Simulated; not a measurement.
# Co2Cs3O6, PBE: a self-consistent calculation at fixed positions

Program: an electronic-structure code (development build), plane waves with its own PAW datasets. The cell is a crystal's, with a point defect. It was generated, and needn't be a real material.

## Input

Lengths are in Å, energies in eV and positions fractional. Keys for the starting density, mixing and convergence are left out.

```yaml
crystal:
  lattice:
    - [6.117881, -0.136343, -0.090317]
    - [-3.177017, 5.517202, -0.117179]
    - [-0.103903, -0.215649, 7.154032]
  atoms:
    - { symbol: Co, position: [0.996374, 0.49666, 0.661338] }
    - { symbol: Co, position: [0.513805, 0.514584, 0.005968] }
    - { symbol: Cs, position: [0.642227, 0.005465, 0.840608] }
    - { symbol: Cs, position: [0.999735, 0.643377, 0.162086] }
    - { symbol: Cs, position: [0.339495, 0.347358, 0.492917] }
    - { symbol: O, position: [0.420372, 0.199069, 0.152425] }
    - { symbol: O, position: [0.79906, 0.194256, 0.481956] }
    - { symbol: O, position: [0.772753, 0.577636, 0.815585] }
    - { symbol: O, position: [0.180055, 0.408056, 0.854206] }
    - { symbol: O, position: [0.225974, 0.822311, 0.507534] }
    - { symbol: O, position: [0.583464, 0.771433, 0.193098] }
kpoints:
  mp_grid: { grid: [4, 4, 3], shift: [0.0, 0.5, 0.0] }
magnetization:
  spin_polarized: true
scf:
  occupations: { method: fermi_dirac }
hamiltonian:
  pseudopotentials: { kind: paw }
  xc: pbe
basis:
  ecutwfc: 420
```

## Result

- Free energy: -30660.2518 eV per cell, -2787.2956 eV per atom (its zero depends on the PAW datasets)
- Energy extrapolated to zero smearing: -30660.1500 eV per cell
- Valence electrons: 97
- k-points at the start of the run: 24
- Spin: collinear
- Total spin moment of the cell: about 0.3 μB

Electrons near each atom are the smooth valence density's integral over a sphere (radii in Å: Co 1.39, Cs 1.40, O 0.95). The spheres may overlap, only waves up to 11 Å⁻¹ are summed, and the values aren't ionic charges. The spin moments are the program's own, from other spheres that don't overlap.

| Atom | Electrons | Spin moment, μB |
|---|---|---|
| Co 1 | 16.31 | 2.55 |
| Co 2 | 16.50 | -2.48 |
| Cs 3 | 6.74 | 0.00 |
| Cs 4 | 6.74 | 0.01 |
| Cs 5 | 6.74 | 0.00 |
| O 6 | 5.36 | -0.82 |
| O 7 | 5.35 | 0.82 |
| O 8 | 5.52 | 0.08 |
| O 9 | 5.51 | 0.00 |
| O 10 | 5.34 | 0.88 |
| O 11 | 5.39 | -0.70 |

Long-wave Fourier components of the smooth valence density, as its integral over the cell times exp(-iG·r), in electrons:

| h k l | d, Å | Re | Im |
|---|---|---|---|
| 0 0 1 | 7.142 | 7.53 | 11.7 |
| 0 1 0 | 5.438 | -34.0 | 0.20 |
| 1 -1 0 | 5.434 | -4.92 | 0.40 |
| 1 0 0 | 5.228 | -4.95 | 1.65 |
| 0 1 -1 | 4.459 | -14.0 | 20.6 |
| 1 0 -1 | 4.336 | -19.4 | -9.72 |
| 1 -1 1 | 4.330 | 18.6 | -13.6 |
| 1 -1 -1 | 4.319 | 29.5 | 12.6 |
| 0 1 1 | 4.205 | -6.49 | -8.55 |
| 1 0 1 | 4.110 | -26.1 | 22.2 |
| 0 0 2 | 3.571 | 7.62 | -11.4 |
| 1 -2 0 | 3.182 | -10.4 | 4.51 |
| 0 1 -2 | 3.072 | -6.35 | -13.6 |
| 1 1 0 | 3.058 | -8.98 | 2.12 |

This state isn't known to be the ground state.
